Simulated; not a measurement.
# SnSe4K2Hg, a composed functional: a self-consistent calculation at fixed positions

Program: an electronic-structure code (development build), plane waves with its own PAW datasets. The cell is a crystal's, with a point defect. It was generated, and needn't be a real material.

## Input

Lengths are in Å, energies in eV and positions fractional. Keys for the starting density, mixing and convergence are left out.

```yaml
crystal:
  lattice:
    - [-4.137037, 3.935601, 3.55555]
    - [4.070485, -3.972197, 3.520774]
    - [4.179027, 4.014187, -3.598036]
  atoms:
    - { symbol: Sn, position: [0.483448, 0.493522, 0.997229] }
    - { symbol: Se, position: [0.0191, 0.024839, 0.001535] }
    - { symbol: K, position: [0.506326, 0.020427, 0.506138] }
    - { symbol: K, position: [0.97632, 0.495719, 0.493702] }
    - { symbol: Se, position: [0.552413, 0.555299, 0.641928] }
    - { symbol: Hg, position: [0.444674, 0.081706, 0.014354] }
    - { symbol: Se, position: [0.907711, 0.901274, 0.348083] }
    - { symbol: Se, position: [0.071493, 0.44712, 0.999583] }
kpoints:
  mp_grid: { grid: [4, 4, 3], shift: [0.5, 0.5, 0.0] }
magnetization:
  spin_polarized: false
scf:
  occupations: { method: methfessel_paxton, width: 0.0462 }
  lower_state_search: "off"
hamiltonian:
  pseudopotentials: { kind: paw }
  xc: { exchange: r2scan, correlation: pbesol }
basis:
  ecutwfc: 500
```

## Result

- Free energy: -44920.3250 eV per cell, -5615.0406 eV per atom (its zero depends on the PAW datasets)
- Energy extrapolated to zero smearing: -44920.3251 eV per cell
- Valence electrons: 116
- k-points at the start of the run: 24
- Spin: not polarised

Electrons near each atom are the smooth valence density's integral over a sphere (radii in Å: Sn 1.40, Se 1.40, K 1.40, Hg 1.40). The spheres may overlap, only waves up to 11 Å⁻¹ are summed, and the values aren't ionic charges.

| Atom | Electrons |
|---|---|
| Sn 1 | 12.17 |
| Se 2 | 14.79 |
| K 3 | 7.83 |
| K 4 | 7.84 |
| Se 5 | 14.89 |
| Hg 6 | 18.65 |
| Se 7 | 14.94 |
| Se 8 | 14.93 |

Long-wave Fourier components of the smooth valence density, as its integral over the cell times exp(-iG·r), in electrons:

| h k l | d, Å | Re | Im |
|---|---|---|---|
| 0 0 1 | 5.753 | 25.5 | -2.03 |
| 1 -1 0 | 5.695 | 18.3 | -3.69 |
| 1 0 -1 | 5.420 | -1.43 | -4.00 |
| 0 1 0 | 5.321 | 2.19 | -3.72 |
| 0 1 -1 | 5.312 | 3.46 | -1.40 |
| 1 0 0 | 5.258 | -2.37 | -1.07 |
| 1 -1 -1 | 4.124 | 2.26 | -0.47 |
| 1 -1 1 | 3.975 | -1.20 | 0.48 |
| 1 1 -1 | 3.538 | -17.4 | -4.91 |
| 1 0 -2 | 3.291 | 2.64 | -36.1 |
| 2 -1 -1 | 3.256 | 1.54 | 33.2 |
| 0 1 1 | 3.234 | 6.76 | -34.8 |
| 0 1 -2 | 3.228 | 6.16 | -31.9 |
| 1 -2 0 | 3.225 | 3.54 | -32.8 |

This state isn't known to be the ground state.
